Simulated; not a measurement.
# Ho2Bi2, revPBE: a self-consistent calculation at fixed positions

Program: an electronic-structure code (development build), plane waves with its own PAW datasets. The cell is strained, with displaced atoms. It was generated, and needn't be a real material.

## Input

Lengths are in Å, energies in eV and positions fractional. Keys for the starting density, mixing and convergence are left out.

```yaml
crystal:
  lattice:
    - [-3.131028, -0.044526, 2.972808]
    - [3.160177, 0.057058, 3.001957]
    - [0.101584, 6.35088, 0.012533]
  atoms:
    - { symbol: Ho, position: [0.933053, 0.040092, 0.974478] }
    - { symbol: Ho, position: [0.496047, 0.489882, 0.489687] }
    - { symbol: Bi, position: [0.010949, 0.030923, 0.520848] }
    - { symbol: Bi, position: [0.551482, 0.509373, 0.020469] }
kpoints:
  mp_grid: { grid: [4, 4, 3], shift: [0.5, 0.0, 0.5] }
magnetization:
  spin_polarized: false
scf:
  occupations: { method: fermi_dirac }
  lower_state_search: "off"
hamiltonian:
  pseudopotentials: { kind: paw }
  xc: revpbe
basis:
  ecutwfc: 420
```

## Result

- Free energy: -47467.1826 eV per cell, -11866.7956 eV per atom (its zero depends on the PAW datasets)
- Energy extrapolated to zero smearing: -47466.5135 eV per cell
- Valence electrons: 72
- k-points at the start of the run: 24
- Spin: not polarised

Electrons near each atom are the smooth valence density's integral over a sphere (radii in Å: Ho 1.40, Bi 1.40). The spheres may overlap, only waves up to 11 Å⁻¹ are summed, and the values aren't ionic charges.

| Atom | Electrons |
|---|---|
| Ho 1 | 19.07 |
| Ho 2 | 18.99 |
| Bi 3 | 13.11 |
| Bi 4 | 13.15 |

Long-wave Fourier components of the smooth valence density, as its integral over the cell times exp(-iG·r), in electrons:

| h k l | d, Å | Re | Im |
|---|---|---|---|
| 0 0 1 | 6.348 | -0.19 | 1.80 |
| 0 1 0 | 4.352 | -0.66 | -6.66 |
| 1 0 0 | 4.311 | -0.90 | 9.05 |
| 0 1 1 | 3.632 | 11.8 | 5.41 |
| 1 0 -1 | 3.599 | 11.0 | 4.55 |
| 0 1 -1 | 3.548 | 10.1 | -6.10 |
| 1 0 1 | 3.535 | 9.91 | 15.6 |
| 0 0 2 | 3.174 | 43.6 | 1.92 |
| 1 -1 0 | 3.144 | 41.2 | 7.02 |
| 1 1 0 | 2.987 | 41.6 | -1.53 |
| 1 -1 -1 | 2.854 | -1.47 | 4.86 |
| 1 -1 1 | 2.782 | -4.80 | 6.47 |
| 1 1 1 | 2.707 | -0.87 | 1.42 |
| 1 1 -1 | 2.699 | -0.15 | -1.03 |

This state isn't known to be the ground state.
